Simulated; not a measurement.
# H8Ca16N8, a composed functional: a self-consistent calculation at fixed positions

Program: an electronic-structure code (development build), plane waves with its own PAW datasets. The cell is strained, with displaced atoms. It was generated, and needn't be a real material.

## Input

Lengths are in Å, energies in eV and positions fractional. Keys for the starting density, mixing and convergence are left out.

```yaml
crystal:
  lattice:
    - [-5.024385, 0.086291, 5.020727]
    - [5.194266, 0.031171, 5.190609]
    - [-0.05512, 10.134336, 0.117462]
  atoms:
    - { symbol: H, position: [0.980596, 0.978446, 0.9997] }
    - { symbol: H, position: [0.484532, 0.492291, 0.48784] }
    - { symbol: H, position: [0.235914, 0.2843, 0.249546] }
    - { symbol: H, position: [0.765184, 0.738568, 0.773389] }
    - { symbol: H, position: [0.241615, 0.786526, 0.736655] }
    - { symbol: H, position: [0.763551, 0.276389, 0.238679] }
    - { symbol: H, position: [0.966347, 0.485481, 0.997051] }
    - { symbol: H, position: [0.506381, 0.995599, 0.507104] }
    - { symbol: Ca, position: [0.977139, 0.510942, 0.240562] }
    - { symbol: Ca, position: [0.491808, 0.024503, 0.755697] }
    - { symbol: Ca, position: [0.218477, 0.769081, 0.015835] }
    - { symbol: Ca, position: [0.734469, 0.251663, 0.486445] }
    - { symbol: Ca, position: [0.254414, 0.251456, 0.999079] }
    - { symbol: Ca, position: [0.743852, 0.747599, 0.477321] }
    - { symbol: Ca, position: [0.952446, 0.992521, 0.747143] }
    - { symbol: Ca, position: [0.488926, 0.528721, 0.271786] }
    - { symbol: Ca, position: [0.255124, 0.757423, 0.510813] }
    - { symbol: Ca, position: [0.753036, 0.224294, 0.999446] }
    - { symbol: Ca, position: [0.02002, 0.511477, 0.753159] }
    - { symbol: Ca, position: [0.513494, 0.984073, 0.24974] }
    - { symbol: Ca, position: [0.995788, 0.985036, 0.258103] }
    - { symbol: Ca, position: [0.496614, 0.484983, 0.742166] }
    - { symbol: Ca, position: [0.222202, 0.215605, 0.511911] }
    - { symbol: Ca, position: [0.783696, 0.749433, 0.984183] }
    - { symbol: "N", position: [0.033683, 0.99797, 0.492538] }
    - { symbol: "N", position: [0.516512, 0.494861, 0.976226] }
    - { symbol: "N", position: [0.264845, 0.239753, 0.769] }
    - { symbol: "N", position: [0.749506, 0.74881, 0.257542] }
    - { symbol: "N", position: [0.280307, 0.768425, 0.260563] }
    - { symbol: "N", position: [0.739361, 0.253108, 0.749944] }
    - { symbol: "N", position: [0.000423, 0.487721, 0.492727] }
    - { symbol: "N", position: [0.492573, 0.012962, 0.997118] }
kpoints:
  mp_grid: { grid: [3, 3, 2], shift: [0.0, 0.0, 0.5] }
magnetization:
  spin_polarized: false
scf:
  occupations: { method: fermi_dirac, width: 0.034 }
  lower_state_search: "off"
hamiltonian:
  pseudopotentials: { kind: paw }
  xc: { exchange: { b88: 0.5, slater: 0.5 }, correlation: pbe }
basis:
  ecutwfc: 420
```

## Result

- Free energy: -31734.1507 eV per cell, -991.6922 eV per atom (its zero depends on the PAW datasets)
- Energy extrapolated to zero smearing: -31734.1368 eV per cell
- Valence electrons: 208
- k-points at the start of the run: 9
- Spin: not polarised

Electrons near each atom are the smooth valence density's integral over a sphere (radii in Å: H 0.66, Ca 1.40, N 1.02). The spheres may overlap, only waves up to 11 Å⁻¹ are summed, and the values aren't ionic charges.

| Atom | Electrons |
|---|---|
| H 1 | 0.64 |
| H 2 | 0.62 |
| H 3 | 0.58 |
| H 4 | 0.62 |
| H 5 | 0.60 |
| H 6 | 0.61 |
| H 7 | 0.61 |
| H 8 | 0.61 |
| Ca 9 | 8.55 |
| Ca 10 | 8.68 |
| Ca 11 | 8.48 |
| Ca 12 | 8.47 |
| Ca 13 | 8.59 |
| Ca 14 | 8.62 |
| Ca 15 | 8.53 |
| Ca 16 | 8.60 |
| Ca 17 | 8.57 |
| Ca 18 | 8.56 |
| Ca 19 | 8.46 |
| Ca 20 | 8.63 |
| Ca 21 | 8.58 |
| Ca 22 | 8.60 |
| Ca 23 | 8.72 |
| Ca 24 | 8.54 |
| N 25 | 4.68 |
| N 26 | 4.49 |
| N 27 | 4.63 |
| N 28 | 4.70 |
| N 29 | 4.64 |
| N 30 | 4.59 |
| N 31 | 4.53 |
| N 32 | 4.58 |

Long-wave Fourier components of the smooth valence density, as its integral over the cell times exp(-iG·r), in electrons:

| h k l | d, Å | Re | Im |
|---|---|---|---|
| 0 0 1 | 10.132 | -1.06 | -0.23 |
| 0 1 0 | 7.343 | 4.94 | 2.06 |
| 1 0 0 | 7.101 | 1.46 | 2.04 |
| 0 1 1 | 5.970 | 22.0 | -2.07 |
| 0 1 -1 | 5.921 | -20.3 | -1.29 |
| 1 0 1 | 5.883 | -9.19 | 0.29 |
| 1 0 -1 | 5.750 | -13.3 | 2.83 |
| 1 -1 0 | 5.107 | 0.24 | -5.52 |
| 1 1 0 | 5.103 | -0.24 | 2.77 |
| 0 0 2 | 5.066 | -0.52 | 7.92 |
| 1 1 1 | 4.601 | -11.8 | 7.13 |
| 1 -1 1 | 4.581 | 1.45 | -1.47 |
| 1 -1 -1 | 4.540 | -4.55 | -4.27 |
| 1 1 -1 | 4.515 | 3.77 | 8.02 |

This state isn't known to be the ground state.
